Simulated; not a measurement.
# Ti2O4, PBE with spin-orbit coupling: a self-consistent calculation at fixed positions

Program: an electronic-structure code (development build), plane waves with its own PAW datasets. The cell is strained, with displaced atoms. It was generated, and needn't be a real material.

## Input

Lengths are in Å, energies in eV and positions fractional. Keys for the starting density, mixing and convergence are left out.

```yaml
crystal:
  lattice:
    - [-1.85083242, 1.95644357, 4.8343311]
    - [1.86134173, -1.83148776, 4.78884133]
    - [1.91691842, 1.89757377, -4.78466413]
  atoms:
    - { symbol: Ti, position: [0.99008771, 0.01572931, 0.97887057], spin: 1, spin_axis: [0.349, 0.34548, -0.87112] }
    - { symbol: Ti, position: [0.74653721, 0.23061138, 0.48556318], spin: 1, spin_axis: [0.349, 0.34548, -0.87112] }
    - { symbol: O, position: [0.14799202, 0.19372241, 0.99891887] }
    - { symbol: O, position: [0.92586715, 0.45118891, 0.51941973] }
    - { symbol: O, position: [0.55579497, 0.08503373, 0.50615083] }
    - { symbol: O, position: [0.83604911, 0.83043661, 0.00735073] }
kpoints:
  mp_grid: { grid: [5, 5, 7], shift: [0.5, 0.5, 0.0] }
magnetization:
  noncollinear: true
  spin_orbit: true
scf:
  occupations: { method: gaussian, width: 0.0205 }
hamiltonian:
  pseudopotentials: { kind: paw_fr }
  xc: pbe
basis:
  ecutwfc: 420
```

## Result

- Free energy: -7272.0128 eV per cell, -1212.0021 eV per atom (its zero depends on the PAW datasets)
- Energy extrapolated to zero smearing: -7272.0128 eV per cell
- Valence electrons: 48
- k-points at the start of the run: 175
- Spin: spinor wavefunctions, with every site's spin moment under 0.01 μB

Electrons near each atom are the smooth valence density's integral over a sphere (radii in Å: Ti 1.40, O 0.95). The spheres may overlap, only waves up to 11 Å⁻¹ are summed, and the values aren't ionic charges.

| Atom | Electrons |
|---|---|
| Ti 1 | 13.55 |
| Ti 2 | 12.52 |
| O 3 | 6.10 |
| O 4 | 5.82 |
| O 5 | 5.89 |
| O 6 | 5.82 |

Long-wave Fourier components of the smooth valence density, as its integral over the cell times exp(-iG·r), in electrons:

| h k l | d, Å | Re | Im |
|---|---|---|---|
| 1 1 -1 | 4.810 | 1.02 | -1.80 |
| 1 0 0 | 3.608 | 13.3 | 12.9 |
| 0 1 -1 | 3.544 | 11.6 | 10.4 |
| 0 1 0 | 3.517 | 12.6 | -13.0 |
| 1 0 -1 | 3.514 | 13.3 | -12.4 |
| 0 0 1 | 2.744 | 0.02 | 0.81 |
| 1 -1 0 | 2.651 | -0.08 | 1.36 |
| 2 1 -1 | 2.496 | -1.92 | 0.38 |
| 1 2 -1 | 2.446 | -3.59 | -2.51 |
| 2 1 -2 | 2.443 | -0.63 | -3.41 |
| 1 2 -2 | 2.434 | -1.46 | -0.37 |
| 2 2 -2 | 2.405 | 6.99 | -1.36 |
| 1 1 0 | 2.404 | 2.78 | 1.02 |
| 1 1 -2 | 2.364 | 2.63 | -2.52 |

This state isn't known to be the ground state.
